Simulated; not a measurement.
# ZrRb2Cl6, PBE: a self-consistent calculation at fixed positions

Program: an electronic-structure code (development build), plane waves with its own PAW datasets. The cell is strained, with displaced atoms. It was generated, and needn't be a real material.

## Input

Lengths are in Å, energies in eV and positions fractional. Keys for the starting density, mixing and convergence are left out.

```yaml
crystal:
  lattice:
    - [-0.001136, 4.937468, 4.945222]
    - [4.939974, -0.014423, 4.95851]
    - [4.933773, 4.944554, -0.008222]
  atoms:
    - { symbol: Zr, position: [0.979526, 0.998874, 0.01354] }
    - { symbol: Rb, position: [0.247391, 0.241022, 0.262449] }
    - { symbol: Rb, position: [0.77212, 0.749243, 0.768978] }
    - { symbol: Cl, position: [0.749457, 0.264776, 0.236735] }
    - { symbol: Cl, position: [0.239507, 0.762011, 0.243154] }
    - { symbol: Cl, position: [0.214588, 0.755549, 0.780889] }
    - { symbol: Cl, position: [0.749414, 0.234694, 0.778435] }
    - { symbol: Cl, position: [0.260424, 0.237768, 0.746546] }
    - { symbol: Cl, position: [0.779131, 0.7465, 0.241719] }
kpoints:
  mp_grid: { grid: [3, 3, 3], shift: [0.5, 0.0, 0.0] }
magnetization:
  spin_polarized: false
scf:
  occupations: { method: cold, width: 0.0595 }
  lower_state_search: "off"
hamiltonian:
  pseudopotentials: { kind: paw }
  xc: pbe
basis:
  ecutwfc: 420
```

## Result

- Free energy: -17212.3358 eV per cell, -1912.4818 eV per atom (its zero depends on the PAW datasets)
- Energy extrapolated to zero smearing: -17212.3358 eV per cell
- Valence electrons: 72
- k-points at the start of the run: 14
- Spin: not polarised

Electrons near each atom are the smooth valence density's integral over a sphere (radii in Å: Zr 1.40, Rb 1.40, Cl 1.28). The spheres may overlap, only waves up to 11 Å⁻¹ are summed, and the values aren't ionic charges.

| Atom | Electrons |
|---|---|
| Zr 1 | 10.36 |
| Rb 2 | 7.45 |
| Rb 3 | 7.45 |
| Cl 4 | 6.28 |
| Cl 5 | 6.28 |
| Cl 6 | 6.32 |
| Cl 7 | 6.33 |
| Cl 8 | 6.24 |
| Cl 9 | 6.35 |

Long-wave Fourier components of the smooth valence density, as the integral over the cell of the density times exp(-iG·r), in electrons:

| h k l | d, Å | Re | Im |
|---|---|---|---|
| 0 1 0 | 5.726 | 10.7 | 0.08 |
| 0 0 1 | 5.716 | 12.7 | -0.94 |
| 1 0 0 | 5.705 | 12.7 | 1.08 |
| 1 1 1 | 5.703 | 9.15 | 0.52 |
| 1 1 0 | 4.956 | 6.82 | 3.46 |
| 1 0 1 | 4.948 | 7.18 | 2.48 |
| 0 1 1 | 4.937 | 6.99 | 1.82 |
| 0 1 -1 | 3.509 | 8.19 | 1.10 |
| 1 2 1 | 3.500 | 8.05 | -0.15 |
| 1 -1 0 | 3.498 | 8.18 | -3.25 |
| 1 0 -1 | 3.496 | 8.48 | 2.70 |
| 2 1 1 | 3.494 | 7.81 | 1.57 |
| 1 1 2 | 3.493 | 8.07 | -1.17 |
| 1 2 0 | 2.992 | 3.66 | 0.97 |

This state isn't known to be the ground state.
